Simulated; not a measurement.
# O8Cd4Sn2, a composed functional: a self-consistent calculation at fixed positions

Program: an electronic-structure code (development build), plane waves with its own PAW datasets. The cell matches entry 1522049 of the Crystallography Open Database, at 0.975 times its volume per atom.

## Input

Lengths are in Å, energies in eV and positions fractional. Keys for the starting density, mixing and convergence are left out.

```yaml
crystal:
  lattice:
    - [5.49991943, 0.0, 0.0]
    - [0.0, 9.80584264, 0.0]
    - [0.0, 0.0, 3.16647002]
  atoms:
    - { symbol: O, position: [0.37, 0.31, 0.0] }
    - { symbol: O, position: [0.63, 0.69, 0.0] }
    - { symbol: O, position: [0.87, 0.19, 0.0] }
    - { symbol: O, position: [0.13, 0.81, 0.0] }
    - { symbol: Cd, position: [0.058, 0.32, 0.5] }
    - { symbol: Cd, position: [0.942, 0.68, 0.5] }
    - { symbol: Cd, position: [0.558, 0.18, 0.5] }
    - { symbol: Cd, position: [0.442, 0.82, 0.5] }
    - { symbol: Sn, position: [0.0, 0.0, 0.0] }
    - { symbol: Sn, position: [0.5, 0.5, 0.0] }
    - { symbol: O, position: [0.21, 0.05, 0.5] }
    - { symbol: O, position: [0.79, 0.95, 0.5] }
    - { symbol: O, position: [0.71, 0.45, 0.5] }
    - { symbol: O, position: [0.29, 0.55, 0.5] }
kpoints:
  mp_grid: { grid: [4, 2, 6], shift: [0.5, 0.0, 0.0] }
magnetization:
  spin_polarized: false
scf:
  occupations: { method: fermi_dirac, width: 0.0103 }
  lower_state_search: "off"
hamiltonian:
  pseudopotentials: { kind: paw }
  xc: { exchange: { rpw86: 0.82, rpbe: 0.18 }, correlation: pbesol }
basis:
  ecutwfc: 420
```

## Result

- Free energy: -49952.7335 eV per cell, -3568.0524 eV per atom (its zero depends on the PAW datasets)
- Energy extrapolated to zero smearing: -49952.7335 eV per cell
- Valence electrons: 156
- k-points at the start of the run: 16
- Spin: not polarised

Electrons near each atom are the smooth valence density's integral over a sphere (radii in Å: O 0.95, Cd 1.40, Sn 1.40). The spheres may overlap, only waves up to 11 Å⁻¹ are summed, and the values aren't ionic charges.

| Atom | Electrons |
|---|---|
| O 1 | 5.74 |
| O 2 | 5.74 |
| O 3 | 5.74 |
| O 4 | 5.74 |
| Cd 5 | 18.73 |
| Cd 6 | 18.73 |
| Cd 7 | 18.73 |
| Cd 8 | 18.73 |
| Sn 9 | 13.09 |
| Sn 10 | 13.09 |
| O 11 | 5.78 |
| O 12 | 5.78 |
| O 13 | 5.78 |
| O 14 | 5.78 |

Long-wave Fourier components of the smooth valence density, as its integral over the cell times exp(-iG·r), in electrons:

| h k l | d, Å | Re | Im |
|---|---|---|---|
| 0 2 0 | 4.903 | -19.5 | 0.00 |
| 1 1 0 | 4.797 | 5.62 | 0.00 |
| 1 -1 0 | 4.797 | 5.62 | 0.00 |
| 1 2 0 | 3.660 | 15.1 | 0.00 |
| 1 -2 0 | 3.660 | -15.1 | 0.00 |
| 0 0 1 | 3.167 | -39.0 | 0.00 |
| 1 3 0 | 2.810 | 53.7 | 0.00 |
| 1 -3 0 | 2.810 | 53.7 | 0.00 |
| 2 0 0 | 2.750 | 36.7 | 0.00 |
| 0 2 1 | 2.660 | 20.3 | 0.00 |
| 0 2 -1 | 2.660 | 20.3 | 0.00 |
| 2 1 0 | 2.648 | -16.8 | 0.00 |
| 2 -1 0 | 2.648 | 16.8 | 0.00 |
| 1 1 1 | 2.643 | 34.4 | 0.00 |

This state isn't known to be the ground state.
